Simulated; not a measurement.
# La4S4, PBE with spin-orbit coupling: a self-consistent calculation at fixed positions

Program: an electronic-structure code (development build), plane waves with its own PAW datasets. The cell is strained, with displaced atoms. It was generated, and needn't be a real material.

## Input

Lengths are in Å, energies in eV and positions fractional. Keys for the starting density, mixing and convergence are left out.

```yaml
crystal:
  lattice:
    - [-2.662187, 5.727093, 2.947051]
    - [2.62164, -2.793861, 5.714183]
    - [2.801556, 2.94134, -0.016218]
  atoms:
    - { symbol: La, position: [0.964274, 0.977916, 0.081959] }
    - { symbol: La, position: [0.004111, 0.518543, 0.563202] }
    - { symbol: La, position: [0.513282, 0.773727, 0.781983] }
    - { symbol: La, position: [0.463646, 0.212953, 0.269245] }
    - { symbol: S, position: [0.226983, 0.41332, 0.910978] }
    - { symbol: S, position: [0.241493, 0.919576, 0.390517] }
    - { symbol: S, position: [0.77377, 0.144833, 0.583416] }
    - { symbol: S, position: [0.741174, 0.630871, 0.109836] }
kpoints:
  mp_grid: { grid: [3, 3, 5], shift: [0.5, 0.5, 0.0] }
magnetization:
  noncollinear: true
  spin_orbit: true
scf:
  occupations: { method: fermi_dirac, width: 0.0132 }
hamiltonian:
  pseudopotentials: { kind: paw_fr }
  xc: pbe
basis:
  ecutwfc: 420
```

## Result

- Free energy: -28642.9080 eV per cell, -3580.3635 eV per atom (its zero depends on the PAW datasets)
- Energy extrapolated to zero smearing: -28642.9071 eV per cell
- Valence electrons: 68
- k-points at the start of the run: 23
- Spin: spinor wavefunctions, with every site's spin moment under 0.01 μB

Electrons near each atom are the smooth valence density's integral over a sphere (radii in Å: La 1.40, S 1.32). The spheres may overlap, only waves up to 11 Å⁻¹ are summed, and the values aren't ionic charges.

| Atom | Electrons |
|---|---|
| La 1 | 8.54 |
| La 2 | 8.45 |
| La 3 | 8.37 |
| La 4 | 8.47 |
| S 5 | 5.53 |
| S 6 | 5.74 |
| S 7 | 5.64 |
| S 8 | 5.64 |

Long-wave Fourier components of the smooth valence density, as its integral over the cell times exp(-iG·r), in electrons:

| h k l | d, Å | Re | Im |
|---|---|---|---|
| 0 1 0 | 6.823 | 3.11 | 1.94 |
| 1 0 0 | 6.529 | 1.53 | 0.49 |
| 1 -1 0 | 5.038 | -0.34 | 0.46 |
| 1 1 0 | 4.450 | -4.68 | 1.58 |
| 1 0 1 | 3.915 | -2.22 | 0.94 |
| 0 0 1 | 3.834 | 0.11 | -1.62 |
| 1 -1 1 | 3.497 | -0.50 | -2.34 |
| 0 2 0 | 3.411 | 2.73 | -1.32 |
| 0 1 1 | 3.355 | -3.90 | -2.54 |
| 0 1 -1 | 3.331 | 5.30 | 8.45 |
| 1 1 1 | 3.303 | 5.24 | -1.90 |
| 2 0 0 | 3.264 | 5.55 | 2.46 |
| 1 -2 0 | 3.190 | 6.86 | -3.58 |
| 2 -1 0 | 3.098 | -1.73 | 2.02 |

This state isn't known to be the ground state.
